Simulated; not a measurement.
# Th2S2O2, revPBE: a self-consistent calculation at fixed positions

Program: an electronic-structure code (development build), plane waves with its own PAW datasets. The cell is a known structure type with other elements put in, at an estimated volume. It was generated, and needn't be a real material.

## Input

Lengths are in Å, energies in eV and positions fractional. Keys for the starting density, mixing and convergence are left out.

```yaml
crystal:
  lattice:
    - [3.941299, 0.0, 0.0]
    - [0.0, 3.941299, 0.0]
    - [0.0, 0.0, 7.047671]
  atoms:
    - { symbol: Th, position: [0.25, 0.25, 0.18946] }
    - { symbol: Th, position: [0.75, 0.75, 0.81054] }
    - { symbol: S, position: [0.25, 0.25, 0.6328] }
    - { symbol: S, position: [0.75, 0.75, 0.3672] }
    - { symbol: O, position: [0.75, 0.25, 0.0] }
    - { symbol: O, position: [0.25, 0.75, 0.0] }
kpoints:
  mp_grid: { grid: [5, 5, 3], shift: [0.0, 0.0, 0.5] }
magnetization:
  spin_polarized: false
scf:
  occupations: { method: gaussian, width: 0.0213 }
  lower_state_search: "off"
hamiltonian:
  pseudopotentials: { kind: paw }
  xc: revpbe
basis:
  ecutwfc: 420
```

## Result

- Free energy: -29452.5656 eV per cell, -4908.7609 eV per atom (its zero depends on the PAW datasets)
- Energy extrapolated to zero smearing: -29452.5656 eV per cell
- Valence electrons: 48
- k-points at the start of the run: 12
- Spin: not polarised

Electrons near each atom are the smooth valence density's integral over a sphere (radii in Å: Th 1.40, S 1.32, O 0.95). The spheres may overlap, only waves up to 11 Å⁻¹ are summed, and the values aren't ionic charges.

| Atom | Electrons |
|---|---|
| Th 1 | 8.54 |
| Th 2 | 8.54 |
| S 3 | 5.37 |
| S 4 | 5.37 |
| O 5 | 5.77 |
| O 6 | 5.77 |

Long-wave Fourier components of the smooth valence density, as its integral over the cell times exp(-iG·r), in electrons:

| h k l | d, Å | Re | Im |
|---|---|---|---|
| 0 0 1 | 7.048 | 11.4 | 0.00 |
| 0 0 2 | 3.524 | 1.75 | 0.00 |
| 0 1 1 | 3.440 | -4.16 | 0.00 |
| 0 1 -1 | 3.440 | 4.16 | 0.00 |
| 1 0 1 | 3.440 | -4.16 | 0.00 |
| 1 0 -1 | 3.440 | 4.16 | 0.00 |
| 1 1 0 | 2.787 | -2.62 | 0.00 |
| 1 -1 0 | 2.787 | 2.62 | 0.00 |
| 0 1 2 | 2.627 | -8.04 | 0.00 |
| 0 1 -2 | 2.627 | 8.04 | 0.00 |
| 1 0 2 | 2.627 | -8.04 | 0.00 |
| 1 0 -2 | 2.627 | 8.04 | 0.00 |
| 1 1 1 | 2.592 | 8.72 | 0.00 |
| 1 1 -1 | 2.592 | 8.72 | 0.00 |

This state isn't known to be the ground state.
